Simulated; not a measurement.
# Sr8O7P, r2SCAN: a self-consistent calculation at fixed positions

Program: an electronic-structure code (development build), plane waves with its own PAW datasets. The cell is a crystal's, with a point defect. It was generated, and needn't be a real material.

## Input

Lengths are in Å, energies in eV and positions fractional. Keys for the starting density, mixing and convergence are left out.

```yaml
crystal:
  lattice:
    - [0.0, 5.19232886, 5.19232886]
    - [5.19232886, 0.0, 5.19232886]
    - [5.19232886, 5.19232886, 0.0]
  atoms:
    - { symbol: Sr, position: [0.0, 0.0, 0.0] }
    - { symbol: Sr, position: [0.011655178, 0.011655178, 0.488344822] }
    - { symbol: Sr, position: [0.011655178, 0.488344822, 0.011655178] }
    - { symbol: Sr, position: [0.011655178, 0.488344822, 0.488344822] }
    - { symbol: Sr, position: [0.488344822, 0.011655178, 0.011655178] }
    - { symbol: Sr, position: [0.488344822, 0.011655178, 0.488344822] }
    - { symbol: Sr, position: [0.488344822, 0.488344822, 0.011655178] }
    - { symbol: Sr, position: [0.5, 0.5, 0.5] }
    - { symbol: O, position: [0.25, 0.25, 0.25] }
    - { symbol: O, position: [0.25, 0.25, 0.75] }
    - { symbol: O, position: [0.25, 0.75, 0.25] }
    - { symbol: O, position: [0.25, 0.75, 0.75] }
    - { symbol: O, position: [0.75, 0.25, 0.25] }
    - { symbol: O, position: [0.75, 0.25, 0.75] }
    - { symbol: O, position: [0.75, 0.75, 0.25] }
    - { symbol: P, position: [0.75, 0.75, 0.75], spin: 1.0 }
kpoints:
  mp_grid: { grid: [3, 3, 3], shift: [0.0, 0.0, 0.0] }
magnetization:
  spin_polarized: true
scf:
  occupations: { method: fermi_dirac }
hamiltonian:
  pseudopotentials: { kind: paw }
  xc: r2scan
basis:
  ecutwfc: 500
```

## Result

- Free energy: -33202.5109 eV per cell, -2075.1569 eV per atom (its zero depends on the PAW datasets)
- Energy extrapolated to zero smearing: -33202.4378 eV per cell
- Valence electrons: 127
- k-points at the start of the run: 4
- Spin: collinear
- Total spin moment of the cell: about 0.9 μB

Electrons near each atom are the smooth valence density's integral over a sphere (radii in Å: Sr 1.40, O 0.95, P 1.39). The spheres may overlap, only waves up to 11 Å⁻¹ are summed, and the values aren't ionic charges. The spin moments are the program's own, from other spheres that don't overlap.

| Atom | Electrons | Spin moment, μB |
|---|---|---|
| Sr 1 | 8.11 | 0.00 |
| Sr 2 | 8.19 | 0.01 |
| Sr 3 | 8.19 | 0.01 |
| Sr 4 | 8.19 | 0.01 |
| Sr 5 | 8.19 | 0.01 |
| Sr 6 | 8.19 | 0.01 |
| Sr 7 | 8.19 | 0.01 |
| Sr 8 | 8.11 | 0.00 |
| O 9 | 5.72 | 0.06 |
| O 10 | 5.64 | 0.02 |
| O 11 | 5.64 | 0.02 |
| O 12 | 5.64 | 0.02 |
| O 13 | 5.64 | 0.02 |
| O 14 | 5.64 | 0.02 |
| O 15 | 5.64 | 0.02 |
| P 16 | 4.77 | 0.46 |

Long-wave Fourier components of the smooth valence density, as its integral over the cell times exp(-iG·r), in electrons:

| h k l | d, Å | Re | Im |
|---|---|---|---|
| 0 0 1 | 5.996 | 0.00 | -5.06 |
| 0 1 0 | 5.996 | 0.00 | -5.06 |
| 1 0 0 | 5.996 | 0.00 | -5.06 |
| 1 1 1 | 5.996 | 0.00 | 5.06 |
| 0 1 1 | 5.192 | 1.75 | 0.00 |
| 1 0 1 | 5.192 | 1.75 | 0.00 |
| 1 1 0 | 5.192 | 1.75 | 0.00 |
| 1 2 1 | 3.671 | -2.22 | 0.00 |
| 2 1 1 | 3.671 | -2.22 | 0.00 |
| 0 1 -1 | 3.671 | -2.22 | 0.00 |
| 1 0 -1 | 3.671 | -2.22 | 0.00 |
| 1 1 2 | 3.671 | -2.22 | 0.00 |
| 1 -1 0 | 3.671 | -2.22 | 0.00 |
| 0 1 2 | 3.131 | 0.00 | 2.03 |

This state isn't known to be the ground state.
